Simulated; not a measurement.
# Li2Nb2O6, PBEsol +U: a self-consistent calculation at fixed positions

Program: an electronic-structure code (development build), plane waves with its own PAW datasets. The cell is a slab in vacuum. It was generated, and needn't be a real material.

## Input

Lengths are in Å, energies in eV and positions fractional. Keys for the starting density, mixing and convergence are left out.

```yaml
crystal:
  lattice:
    - [5.151693, 0.0, 0.0]
    - [2.520191, -4.46033, 0.0]
    - [0.0, 0.0, 11.66344]
  atoms:
    - { symbol: Li, position: [0.084053, 0.04952, 0.289209] }
    - { symbol: Li, position: [0.718393, 0.737028, 0.084425] }
    - { symbol: Nb, position: [0.715288, 0.717585, 0.339715] }
    - { symbol: Nb, position: [0.389717, 0.408999, 0.154201] }
    - { symbol: O, position: [0.296356, 0.139964, 0.038647] }
    - { symbol: O, position: [0.083728, 0.742034, 0.041508] }
    - { symbol: O, position: [0.714697, 0.341205, 0.045247] }
    - { symbol: O, position: [0.641259, 0.060059, 0.226695] }
    - { symbol: O, position: [0.446973, 0.661501, 0.242071] }
    - { symbol: O, position: [0.066564, 0.445533, 0.231779] }
kpoints:
  mp_grid: { grid: [4, 4, 1], shift: [0.0, 0.5, 0.0] }
magnetization:
  spin_polarized: false
scf:
  occupations: { method: fermi_dirac }
  lower_state_search: "off"
hamiltonian:
  pseudopotentials: { kind: paw }
  xc: pbesol
  hubbard:
    projectors: all-electron-ortho-atomic
    sites: [{ species: Nb, l: d, u_eff: 1.56 }]
total_charge: -2
basis:
  ecutwfc: 420
```

## Result

- Free energy: -12749.9392 eV per cell, -1274.9939 eV per atom (its zero depends on the PAW datasets)
- Energy extrapolated to zero smearing: -12749.7374 eV per cell
- Valence electrons: 70
- k-points at the start of the run: 8
- Spin: not polarised

Electrons near each atom are the smooth valence density's integral over a sphere (radii in Å: Li 1.40, Nb 1.40, O 0.95). The spheres may overlap, only waves up to 11 Å⁻¹ are summed, and the values aren't ionic charges.

| Atom | Electrons |
|---|---|
| Li 1 | 2.89 |
| Li 2 | 3.17 |
| Nb 3 | 11.52 |
| Nb 4 | 12.90 |
| O 5 | 5.43 |
| O 6 | 5.47 |
| O 7 | 5.52 |
| O 8 | 5.80 |
| O 9 | 5.91 |
| O 10 | 5.80 |

Eigenvalues of the Hubbard occupation matrices (for one spin):

- Nb 3 4d: 0.27 0.29 0.31 0.39 0.59
- Nb 4 4d: 0.30 0.31 0.33 0.36 0.37

Long-wave Fourier components of the smooth valence density, as its integral over the cell times exp(-iG·r), in electrons:

| h k l | d, Å | Re | Im |
|---|---|---|---|
| 0 0 1 | 11.663 | 21.4 | -47.1 |
| 0 0 2 | 5.832 | -10.3 | -13.2 |
| 1 0 0 | 4.485 | -9.14 | 1.86 |
| 0 1 0 | 4.460 | -10.2 | 3.02 |
| 1 1 0 | 4.437 | -6.50 | 5.61 |
| 1 0 1 | 4.186 | 0.54 | 0.60 |
| 1 0 -1 | 4.186 | -4.42 | -16.5 |
| 0 1 1 | 4.166 | 0.10 | -0.04 |
| 0 1 -1 | 4.166 | -7.34 | -17.2 |
| 1 1 1 | 4.147 | 9.66 | 14.2 |
| 1 1 -1 | 4.147 | 1.18 | 1.81 |
| 0 0 3 | 3.888 | 7.68 | 0.30 |
| 1 0 2 | 3.555 | -3.72 | 2.61 |
| 1 0 -2 | 3.555 | 15.6 | -6.74 |

This state isn't known to be the ground state.
